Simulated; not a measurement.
# AgNa, a composed functional: a self-consistent calculation at fixed positions

Program: an electronic-structure code (development build), plane waves with its own PAW datasets. The system is an isolated atom, molecule or cluster in a periodic box.

## Input

Lengths are in Å, energies in eV and positions fractional. Keys for the starting density, mixing and convergence are left out.

```yaml
crystal:
  lattice:
    - [10.957115, 0.0, 0.0]
    - [0.0, 12.009414, 0.0]
    - [0.0, 0.0, 15.141253]
  atoms:
    - { symbol: Ag, position: [0.326274, 0.212349, 0.150677] }
    - { symbol: Na, position: [0.287185, 0.167379, 0.389619] }
kpoints:
  mp_grid: { grid: [1, 1, 1], shift: [0.0, 0.0, 0.0] }
magnetization:
  spin_polarized: false
scf:
  occupations: { method: fermi_dirac }
  lower_state_search: "off"
hamiltonian:
  pseudopotentials: { kind: paw }
  xc: { exchange: { pbe: 0.62, b88: 0.38 }, correlation: lda }
basis:
  ecutwfc: 420
```

## Result

- Free energy: -9148.2357 eV per cell, -4574.1178 eV per atom (its zero depends on the PAW datasets)
- Energy extrapolated to zero smearing: -9148.2271 eV per cell
- Valence electrons: 28
- k-points at the start of the run: 1
- Spin: not polarised

Electrons near each atom are the smooth valence density's integral over a sphere (radii in Å: Ag 1.40, Na 1.40). The spheres may overlap, only waves up to 11 Å⁻¹ are summed, and the values aren't ionic charges.

| Atom | Electrons |
|---|---|
| Ag 1 | 17.85 |
| Na 2 | 8.12 |

Long-wave Fourier components of the smooth valence density, as its integral over the cell times exp(-iG·r), in electrons:

| h k l | d, Å | Re | Im |
|---|---|---|---|
| 0 0 1 | 15.141 | 4.53 | -20.9 |
| 0 1 0 | 12.009 | 8.57 | -25.5 |
| 1 0 0 | 10.957 | -10.5 | -24.7 |
| 0 1 1 | 9.409 | -19.8 | -11.0 |
| 0 1 -1 | 9.409 | 18.6 | 1.31 |
| 1 0 1 | 8.877 | -21.8 | 4.81 |
| 1 0 -1 | 8.877 | 15.0 | -11.4 |
| 1 1 0 | 8.094 | -25.4 | 2.02 |
| 1 -1 0 | 8.094 | 19.6 | -17.4 |
| 0 0 2 | 7.571 | -4.45 | -8.89 |
| 1 1 1 | 7.138 | -2.06 | 23.2 |
| 1 1 -1 | 7.138 | -6.04 | -14.8 |
| 1 -1 1 | 7.138 | -9.77 | -17.2 |
| 1 -1 -1 | 7.138 | 16.3 | 12.2 |

This state isn't known to be the ground state.
